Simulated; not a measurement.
# Tl3Y, r2SCAN: a self-consistent calculation at fixed positions

Program: an electronic-structure code (development build), plane waves with its own PAW datasets. The cell is disordered. It was generated, and needn't be a real material.

## Input

Lengths are in Å, energies in eV and positions fractional. Keys for the starting density, mixing and convergence are left out.

```yaml
crystal:
  lattice:
    - [5.010597, -0.429291, 0.104045]
    - [-0.298746, 5.075758, 0.427931]
    - [-0.766602, 0.018457, 4.429098]
  atoms:
    - { symbol: Tl, position: [0.82127, 0.081542, 0.78763] }
    - { symbol: Tl, position: [0.479389, 0.534127, 0.773495] }
    - { symbol: Tl, position: [0.443855, 0.082587, 0.224862] }
    - { symbol: "Y", position: [0.938071, 0.644176, 0.33717] }
kpoints:
  mp_grid: { grid: [4, 4, 4], shift: [0.0, 0.0, 0.0] }
magnetization:
  spin_polarized: false
scf:
  occupations: { method: methfessel_paxton, width: 0.0135 }
  lower_state_search: "off"
hamiltonian:
  pseudopotentials: { kind: paw }
  xc: r2scan
basis:
  ecutwfc: 500
```

## Result

- Free energy: -38235.7185 eV per cell, -9558.9296 eV per atom (its zero depends on the PAW datasets)
- Energy extrapolated to zero smearing: -38235.7185 eV per cell
- Valence electrons: 50
- k-points at the start of the run: 36
- Spin: not polarised

Electrons near each atom are the smooth valence density's integral over a sphere (radii in Å: Tl 1.40, Y 1.40). The spheres may overlap, only waves up to 11 Å⁻¹ are summed, and the values aren't ionic charges.

| Atom | Electrons |
|---|---|
| Tl 1 | 11.41 |
| Tl 2 | 11.41 |
| Tl 3 | 11.39 |
| Y 4 | 8.75 |

Long-wave Fourier components of the smooth valence density, as the integral over the cell of the density times exp(-iG·r), in electrons:

| h k l | d, Å | Re | Im |
|---|---|---|---|
| 0 1 0 | 5.036 | 2.85 | -1.56 |
| 1 0 0 | 4.932 | -7.75 | 7.24 |
| 0 0 1 | 4.431 | 1.28 | 3.02 |
| 1 -1 0 | 3.776 | 0.31 | -1.35 |
| 1 0 -1 | 3.549 | 2.36 | 1.75 |
| 0 1 1 | 3.462 | 5.77 | -8.41 |
| 1 1 0 | 3.316 | 1.45 | 7.78 |
| 0 1 -1 | 3.206 | 1.22 | 1.01 |
| 1 -1 -1 | 3.139 | 20.4 | -8.28 |
| 1 0 1 | 3.091 | -9.99 | -1.51 |
| 1 1 -1 | 2.710 | 3.18 | -20.5 |
| 1 -1 1 | 2.666 | -15.2 | 13.2 |
| 1 1 1 | 2.603 | 3.02 | 18.9 |
| 0 2 0 | 2.518 | 9.78 | -15.9 |

This state isn't known to be the ground state.
